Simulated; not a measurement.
# Cl6V2, r2SCAN: a self-consistent calculation at fixed positions

Program: an electronic-structure code (development build), plane waves with its own PAW datasets. The cell is a known structure type with other elements put in, at an estimated volume. It was generated, and needn't be a real material.

## Input

Lengths are in Å, energies in eV and positions fractional. Keys for the starting density, mixing and convergence are left out.

```yaml
crystal:
  lattice:
    - [6.91825135, 0.0, 0.0]
    - [-3.45912517, 5.99138262, 0.0]
    - [-3.45912517, 1.99712316, 5.78965852]
  atoms:
    - { symbol: Cl, position: [0.8103, 0.75, 0.75] }
    - { symbol: Cl, position: [0.25, 0.3103, 0.75] }
    - { symbol: Cl, position: [0.6897, 0.1897, 0.75] }
    - { symbol: Cl, position: [0.1897, 0.25, 0.25] }
    - { symbol: Cl, position: [0.75, 0.6897, 0.25] }
    - { symbol: Cl, position: [0.3103, 0.8103, 0.25] }
    - { symbol: V, position: [0.0, 0.0, 0.0] }
    - { symbol: V, position: [0.5, 0.5, 0.5] }
kpoints:
  mp_grid: { grid: [3, 3, 3], shift: [0.0, 0.0, 0.5] }
magnetization:
  spin_polarized: false
scf:
  occupations: { method: fermi_dirac, width: 0.099 }
  lower_state_search: "off"
hamiltonian:
  pseudopotentials: { kind: paw }
  xc: r2scan
basis:
  ecutwfc: 500
```

## Result

- Free energy: -12343.5351 eV per cell, -1542.9419 eV per atom (its zero depends on the PAW datasets)
- Energy extrapolated to zero smearing: -12343.3046 eV per cell
- Valence electrons: 68
- k-points at the start of the run: 6
- Spin: not polarised

Electrons near each atom are the smooth valence density's integral over a sphere (radii in Å: Cl 1.28, V 1.40). The spheres may overlap, only waves up to 11 Å⁻¹ are summed, and the values aren't ionic charges.

| Atom | Electrons |
|---|---|
| Cl 1 | 6.18 |
| Cl 2 | 6.18 |
| Cl 3 | 6.18 |
| Cl 4 | 6.18 |
| Cl 5 | 6.18 |
| Cl 6 | 6.18 |
| V 7 | 11.65 |
| V 8 | 11.65 |

Long-wave Fourier components of the smooth valence density, as the integral over the cell of the density times exp(-iG·r), in electrons:

| h k l | d, Å | Re | Im |
|---|---|---|---|
| 0 1 1 | 4.932 | 30.1 | 0.00 |
| 1 0 -1 | 4.932 | 30.1 | 0.00 |
| 1 -1 0 | 4.932 | 30.1 | 0.00 |
| 0 1 -1 | 3.516 | 10.6 | 0.00 |
| 1 -1 -2 | 3.516 | 10.6 | 0.00 |
| 1 0 1 | 3.516 | 10.6 | 0.00 |
| 1 1 0 | 3.459 | 8.38 | 0.00 |
| 1 -2 -1 | 3.459 | 8.38 | 0.00 |
| 2 -1 -1 | 3.459 | 8.38 | 0.00 |
| 1 1 1 | 2.970 | -9.72 | 0.00 |
| 1 1 -1 | 2.970 | 9.72 | 0.00 |
| 1 -2 0 | 2.970 | -9.72 | 0.00 |
| 1 -2 -2 | 2.970 | 9.72 | 0.00 |
| 2 -1 0 | 2.970 | 9.72 | 0.00 |

This state isn't known to be the ground state.
